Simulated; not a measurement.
# PLiS4Zn, a composed functional: a self-consistent calculation at fixed positions

Program: an electronic-structure code (development build), plane waves with its own PAW datasets. The cell is a known structure type with other elements put in, at an estimated volume, with no exact symmetry. It was generated, and needn't be a real material.

## Input

Lengths are in Å, energies in eV and positions fractional. Keys for the starting density, mixing and convergence are left out.

```yaml
crystal:
  lattice:
    - [-0.00717998, 5.64523232, 0.00881791]
    - [5.65577848, -0.00717998, -0.00262751]
    - [2.82633963, 2.81217738, -4.386801]
  atoms:
    - { symbol: P, position: [0.733831, 0.253556, 0.469464] }
    - { symbol: Li, position: [0.527374, 0.510749, 0.971528] }
    - { symbol: S, position: [0.4161, 0.9506, 0.725972] }
    - { symbol: S, position: [0.103878, 0.146176, 0.232897] }
    - { symbol: S, position: [0.865961, 0.332741, 0.755591] }
    - { symbol: S, position: [0.649868, 0.575761, 0.255604] }
    - { symbol: Zn, position: [0.009213, 0.009054, 0.993943] }
kpoints:
  mp_grid: { grid: [4, 4, 4], shift: [0.0, 0.0, 0.0] }
magnetization:
  spin_polarized: false
scf:
  occupations: { method: fermi_dirac }
  lower_state_search: "off"
hamiltonian:
  pseudopotentials: { kind: paw }
  xc: { exchange: { slater: 0.13, rpw86: 0.87 }, correlation: vwn5 }
basis:
  ecutwfc: 420
```

## Result

- Free energy: -8051.9900 eV per cell, -1150.2843 eV per atom (its zero depends on the PAW datasets)
- Energy extrapolated to zero smearing: -8051.9900 eV per cell
- Valence electrons: 44
- k-points at the start of the run: 36
- Spin: not polarised

Electrons near each atom are the smooth valence density's integral over a sphere (radii in Å: P 1.39, Li 1.40, S 1.32, Zn 1.40). The spheres may overlap, only waves up to 11 Å⁻¹ are summed, and the values aren't ionic charges.

| Atom | Electrons |
|---|---|
| P 1 | 5.79 |
| Li 2 | 3.06 |
| S 3 | 5.84 |
| S 4 | 5.50 |
| S 5 | 5.44 |
| S 6 | 5.73 |
| Zn 7 | 11.81 |

Long-wave Fourier components of the smooth valence density, as the integral over the cell of the density times exp(-iG·r), in electrons:

| h k l | d, Å | Re | Im |
|---|---|---|---|
| 0 1 1 | 4.757 | 8.03 | 4.93 |
| 1 0 0 | 4.755 | 7.56 | 4.86 |
| 0 1 0 | 4.753 | 8.43 | -7.53 |
| 1 0 1 | 4.742 | 9.57 | -4.77 |
| 0 0 1 | 4.390 | 8.91 | 0.26 |
| 1 -1 0 | 4.001 | 8.66 | -1.32 |
| 1 1 1 | 3.990 | 8.40 | -3.47 |
| 1 -1 -1 | 2.961 | 12.8 | 9.30 |
| 1 1 0 | 2.955 | 11.2 | -10.8 |
| 1 -1 1 | 2.953 | 11.7 | -8.71 |
| 1 1 2 | 2.950 | 11.3 | 10.7 |
| 0 2 1 | 2.828 | 3.28 | -0.72 |
| 2 0 1 | 2.823 | 2.12 | 0.31 |
| 1 0 -1 | 2.602 | 6.56 | -0.29 |

This state isn't known to be the ground state.
